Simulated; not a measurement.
# SbNa, PBE: a self-consistent calculation at fixed positions

Program: an electronic-structure code (development build), plane waves with its own PAW datasets. The cell is a known structure type with other elements put in, at an estimated volume. It was generated, and needn't be a real material.

## Input

Lengths are in Å, energies in eV and positions fractional. Keys for the starting density, mixing and convergence are left out.

```yaml
crystal:
  lattice:
    - [0.0, 3.039399, 3.039399]
    - [3.039399, 0.0, 3.039399]
    - [3.039399, 3.039399, 0.0]
  atoms:
    - { symbol: Sb, position: [0.0, 0.0, 0.0] }
    - { symbol: Na, position: [0.5, 0.5, 0.5] }
kpoints:
  mp_grid: { grid: [5, 5, 5], shift: [0.0, 0.0, 0.0] }
magnetization:
  spin_polarized: false
scf:
  occupations: { method: fermi_dirac, width: 0.0219 }
  lower_state_search: "off"
hamiltonian:
  pseudopotentials: { kind: paw }
  xc: pbe
basis:
  ecutwfc: 420
```

## Result

- Free energy: -7970.4164 eV per cell, -3985.2082 eV per atom (its zero depends on the PAW datasets)
- Energy extrapolated to zero smearing: -7970.4117 eV per cell
- Valence electrons: 24
- k-points at the start of the run: 10
- Spin: not polarised

Electrons near each atom are the smooth valence density's integral over a sphere (radii in Å: Sb 1.40, Na 1.40). The spheres may overlap, only waves up to 11 Å⁻¹ are summed, and the values aren't ionic charges.

| Atom | Electrons |
|---|---|
| Sb 1 | 12.96 |
| Na 2 | 8.40 |

Long-wave Fourier components of the smooth valence density, as its integral over the cell times exp(-iG·r), in electrons:

| h k l | d, Å | Re | Im |
|---|---|---|---|
| 1 1 1 | 3.510 | 2.90 | 0.00 |
| 0 1 0 | 3.510 | 2.90 | 0.00 |
| 1 0 0 | 3.510 | 2.90 | 0.00 |
| 0 0 1 | 3.510 | 2.90 | 0.00 |
| 0 1 1 | 3.039 | 15.5 | 0.00 |
| 1 0 1 | 3.039 | 15.5 | 0.00 |
| 1 1 0 | 3.039 | 15.5 | 0.00 |
| 1 2 1 | 2.149 | 12.0 | 0.00 |
| 2 1 1 | 2.149 | 12.0 | 0.00 |
| 0 1 -1 | 2.149 | 12.0 | 0.00 |
| 1 0 -1 | 2.149 | 12.0 | 0.00 |
| 1 1 2 | 2.149 | 12.0 | 0.00 |
| 1 -1 0 | 2.149 | 12.0 | 0.00 |
| 0 1 2 | 1.833 | 0.29 | 0.00 |

This state isn't known to be the ground state.
